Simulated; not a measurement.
# O8Sb4, r2SCAN: a self-consistent calculation at fixed positions

Program: an electronic-structure code (development build), plane waves with its own PAW datasets. The cell is a known structure type with other elements put in, then strained and with its atoms displaced. It was generated, and needn't be a real material.

## Input

Lengths are in Å, energies in eV and positions fractional. Keys for the starting density, mixing and convergence are left out.

```yaml
crystal:
  lattice:
    - [5.166717, 0.021058, 0.016848]
    - [0.01856, 4.691791, -0.010643]
    - [0.025015, -0.01793, 7.885484]
  atoms:
    - { symbol: O, position: [0.24514, 0.147341, 0.844173] }
    - { symbol: O, position: [0.762648, 0.844054, 0.348043] }
    - { symbol: O, position: [0.765862, 0.162517, 0.84187] }
    - { symbol: O, position: [0.247048, 0.844227, 0.33315] }
    - { symbol: O, position: [0.502414, 0.616379, 0.958236] }
    - { symbol: O, position: [0.500636, 0.382142, 0.46028] }
    - { symbol: O, position: [0.996542, 0.74734, 0.676223] }
    - { symbol: O, position: [0.005379, 0.272076, 0.171176] }
    - { symbol: Sb, position: [0.519403, 0.256716, 0.011624] }
    - { symbol: Sb, position: [0.511324, 0.746057, 0.503447] }
    - { symbol: Sb, position: [0.00252, 0.10482, 0.382052] }
    - { symbol: Sb, position: [0.002569, 0.853599, 0.882344] }
kpoints:
  mp_grid: { grid: [4, 4, 3], shift: [0.5, 0.0, 0.0] }
magnetization:
  spin_polarized: false
scf:
  occupations: { method: fermi_dirac }
  lower_state_search: "off"
hamiltonian:
  pseudopotentials: { kind: paw }
  xc: r2scan
basis:
  ecutwfc: 500
```

## Result

- Free energy: -30531.2450 eV per cell, -2544.2704 eV per atom (its zero depends on the PAW datasets)
- Energy extrapolated to zero smearing: -30531.1201 eV per cell
- Valence electrons: 108
- k-points at the start of the run: 24
- Spin: not polarised

Electrons near each atom are the smooth valence density's integral over a sphere (radii in Å: O 0.95, Sb 1.40). The spheres may overlap, only waves up to 11 Å⁻¹ are summed, and the values aren't ionic charges.

| Atom | Electrons |
|---|---|
| O 1 | 5.75 |
| O 2 | 5.97 |
| O 3 | 5.81 |
| O 4 | 5.87 |
| O 5 | 5.76 |
| O 6 | 5.76 |
| O 7 | 5.80 |
| O 8 | 5.64 |
| Sb 9 | 13.87 |
| Sb 10 | 14.02 |
| Sb 11 | 14.29 |
| Sb 12 | 14.15 |

Long-wave Fourier components of the smooth valence density, as the integral over the cell of the density times exp(-iG·r), in electrons:

| h k l | d, Å | Re | Im |
|---|---|---|---|
| 0 0 1 | 7.885 | 0.30 | -0.59 |
| 1 0 0 | 5.167 | 1.35 | 1.87 |
| 0 1 0 | 4.692 | 18.4 | 2.14 |
| 1 0 1 | 4.334 | -0.14 | 0.69 |
| 1 0 -1 | 4.309 | 0.88 | -0.70 |
| 0 1 -1 | 4.040 | 5.75 | -16.6 |
| 0 1 1 | 4.024 | -9.37 | -18.1 |
| 0 0 2 | 3.943 | 17.4 | 34.0 |
| 1 1 0 | 3.487 | 21.6 | 0.97 |
| 1 -1 0 | 3.459 | 20.5 | -2.42 |
| 1 1 1 | 3.190 | -12.6 | 15.9 |
| 1 1 -1 | 3.188 | 14.4 | 16.8 |
| 1 -1 1 | 3.177 | 10.3 | -17.9 |
| 1 -1 -1 | 3.159 | -17.2 | -16.5 |

This state isn't known to be the ground state.
